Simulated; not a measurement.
# Ta3Cu3N6, a composed functional: a self-consistent calculation at fixed positions

Program: an electronic-structure code (development build), plane waves with its own PAW datasets. The cell is a slab in vacuum. It was generated, and needn't be a real material.

## Input

Lengths are in Å, energies in eV and positions fractional. Keys for the starting density, mixing and convergence are left out.

```yaml
crystal:
  lattice:
    - [3.304842, 0.0, 0.0]
    - [-1.637095, 6.058562, 0.0]
    - [0.0, 0.0, 24.08223827]
  atoms:
    - { symbol: Ta, position: [0.578211, 0.477911, 0.35295723] }
    - { symbol: Ta, position: [0.988651, 0.386613, 0.46615544] }
    - { symbol: Ta, position: [0.419073, 0.304075, 0.58098513] }
    - { symbol: Cu, position: [0.270732, 0.934774, 0.41313768] }
    - { symbol: Cu, position: [0.745202, 0.846291, 0.52250103] }
    - { symbol: Cu, position: [0.139923, 0.746191, 0.6374023] }
    - { symbol: "N", position: [0.474987, 0.279784, 0.42385039] }
    - { symbol: "N", position: [0.909009, 0.184636, 0.53570495] }
    - { symbol: "N", position: [0.316911, 0.103633, 0.64704278] }
    - { symbol: "N", position: [0.118964, 0.581269, 0.39435333] }
    - { symbol: "N", position: [0.559579, 0.501076, 0.50844558] }
    - { symbol: "N", position: [0.954709, 0.40317, 0.62137461] }
kpoints:
  mp_grid: { grid: [6, 3, 1], shift: [0.5, 0.5, 0.0] }
magnetization:
  spin_polarized: false
scf:
  occupations: { method: fermi_dirac }
  lower_state_search: "off"
hamiltonian:
  pseudopotentials: { kind: paw }
  xc: { exchange: { pbe: 0.71, rpbe: 0.29 }, correlation: pbesol }
efield:
  axis: 3
  dipole_correction: true
basis:
  ecutwfc: 420
```

## Result

- Free energy: -52054.7565 eV per cell, -4337.8964 eV per atom (its zero depends on the PAW datasets)
- Energy extrapolated to zero smearing: -52054.6441 eV per cell
- Valence electrons: 126
- k-points at the start of the run: 9
- Spin: not polarised

Electrons near each atom are the smooth valence density's integral over a sphere (radii in Å: Ta 1.40, Cu 1.40, N 1.02). The spheres may overlap, only waves up to 11 Å⁻¹ are summed, and the values aren't ionic charges.

| Atom | Electrons |
|---|---|
| Ta 1 | 11.28 |
| Ta 2 | 11.78 |
| Ta 3 | 11.85 |
| Cu 4 | 18.18 |
| Cu 5 | 18.27 |
| Cu 6 | 18.12 |
| N 7 | 5.07 |
| N 8 | 5.03 |
| N 9 | 4.50 |
| N 10 | 5.03 |
| N 11 | 5.04 |
| N 12 | 4.84 |

Long-wave Fourier components of the smooth valence density, as the integral over the cell of the density times exp(-iG·r), in electrons:

| h k l | d, Å | Re | Im |
|---|---|---|---|
| 0 0 1 | 24.082 | -103 | 4.00 |
| 0 0 2 | 12.041 | 50.0 | -4.13 |
| 0 0 3 | 8.027 | 1.45 | -0.73 |
| 0 1 0 | 6.059 | -4.02 | 8.57 |
| 0 0 4 | 6.021 | -25.3 | 7.24 |
| 0 1 1 | 5.875 | -4.29 | -1.15 |
| 0 1 -1 | 5.875 | 6.13 | -9.80 |
| 0 1 2 | 5.412 | 10.7 | -4.18 |
| 0 1 -2 | 5.412 | -0.02 | 1.29 |
| 0 1 3 | 4.836 | -8.56 | 2.74 |
| 0 1 -3 | 4.836 | -8.52 | 10.6 |
| 0 0 5 | 4.816 | 18.4 | -8.91 |
| 0 1 4 | 4.271 | -0.82 | 3.21 |
| 0 1 -4 | 4.271 | 10.9 | -13.9 |

This state isn't known to be the ground state.
